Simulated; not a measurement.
# LuMn6Ge6, r2SCAN: a self-consistent calculation at fixed positions

Program: an electronic-structure code (development build), plane waves with its own PAW datasets. The cell is strained, with displaced atoms. It was generated, and needn't be a real material.

## Input

Lengths are in Å, energies in eV and positions fractional. Keys for the starting density, mixing and convergence are left out.

```yaml
crystal:
  lattice:
    - [5.245696, -0.071285, 0.064192]
    - [-2.684583, 4.654264, -0.090224]
    - [0.100208, -0.104781, 8.464882]
  atoms:
    - { symbol: Lu, position: [0.984219, 0.992939, 0.997452] }
    - { symbol: Mn, position: [0.473097, 0.980388, 0.263227] }
    - { symbol: Mn, position: [0.53403, 0.531555, 0.249637] }
    - { symbol: Mn, position: [0.005753, 0.504087, 0.260172] }
    - { symbol: Mn, position: [0.986128, 0.496579, 0.758822] }
    - { symbol: Mn, position: [0.493739, 0.511122, 0.744318] }
    - { symbol: Mn, position: [0.494553, 0.988354, 0.756253] }
    - { symbol: Ge, position: [0.304015, 0.648888, 0.493168] }
    - { symbol: Ge, position: [0.647667, 0.325195, 0.511392] }
    - { symbol: Ge, position: [0.313199, 0.632693, 0.995281] }
    - { symbol: Ge, position: [0.649608, 0.320682, 0.009533] }
    - { symbol: Ge, position: [0.987331, 0.002619, 0.334929] }
    - { symbol: Ge, position: [0.012505, 0.027786, 0.661488] }
kpoints:
  mp_grid: { grid: [4, 4, 2], shift: [0.0, 0.5, 0.0] }
magnetization:
  spin_polarized: false
scf:
  occupations: { method: fermi_dirac }
  lower_state_search: "off"
hamiltonian:
  pseudopotentials: { kind: paw }
  xc: r2scan
basis:
  ecutwfc: 500
```

## Result

- Free energy: -63982.0853 eV per cell, -4921.6989 eV per atom (its zero depends on the PAW datasets)
- Energy extrapolated to zero smearing: -63981.7516 eV per cell
- Valence electrons: 199
- k-points at the start of the run: 16
- Spin: not polarised

Electrons near each atom are the smooth valence density's integral over a sphere (radii in Å: Lu 1.40, Mn 1.40, Ge 1.40). The spheres may overlap, only waves up to 11 Å⁻¹ are summed, and the values aren't ionic charges.

| Atom | Electrons |
|---|---|
| Lu 1 | 22.83 |
| Mn 2 | 14.60 |
| Mn 3 | 14.66 |
| Mn 4 | 14.67 |
| Mn 5 | 14.64 |
| Mn 6 | 14.64 |
| Mn 7 | 14.58 |
| Ge 8 | 13.04 |
| Ge 9 | 12.97 |
| Ge 10 | 13.15 |
| Ge 11 | 13.09 |
| Ge 12 | 12.94 |
| Ge 13 | 12.93 |

Long-wave Fourier components of the smooth valence density, as its integral over the cell times exp(-iG·r), in electrons:

| h k l | d, Å | Re | Im |
|---|---|---|---|
| 0 0 1 | 8.461 | 8.63 | 0.24 |
| 0 1 0 | 4.616 | -6.35 | 1.76 |
| 1 -1 0 | 4.612 | -3.53 | 3.28 |
| 1 0 0 | 4.508 | -3.22 | -0.65 |
| 0 0 2 | 4.231 | -18.8 | 4.12 |
| 1 -1 1 | 4.107 | 8.26 | 1.22 |
| 0 1 -1 | 4.095 | 3.22 | 1.07 |
| 0 1 1 | 4.011 | 12.1 | 0.88 |
| 1 -1 -1 | 3.995 | 11.0 | 0.83 |
| 1 0 1 | 3.993 | 9.60 | 2.19 |
| 1 0 -1 | 3.965 | 7.24 | 2.88 |
| 1 -1 2 | 3.170 | 7.51 | -5.86 |
| 0 1 -2 | 3.158 | 13.8 | -7.40 |
| 1 0 2 | 3.098 | 12.7 | 1.01 |

This state isn't known to be the ground state.
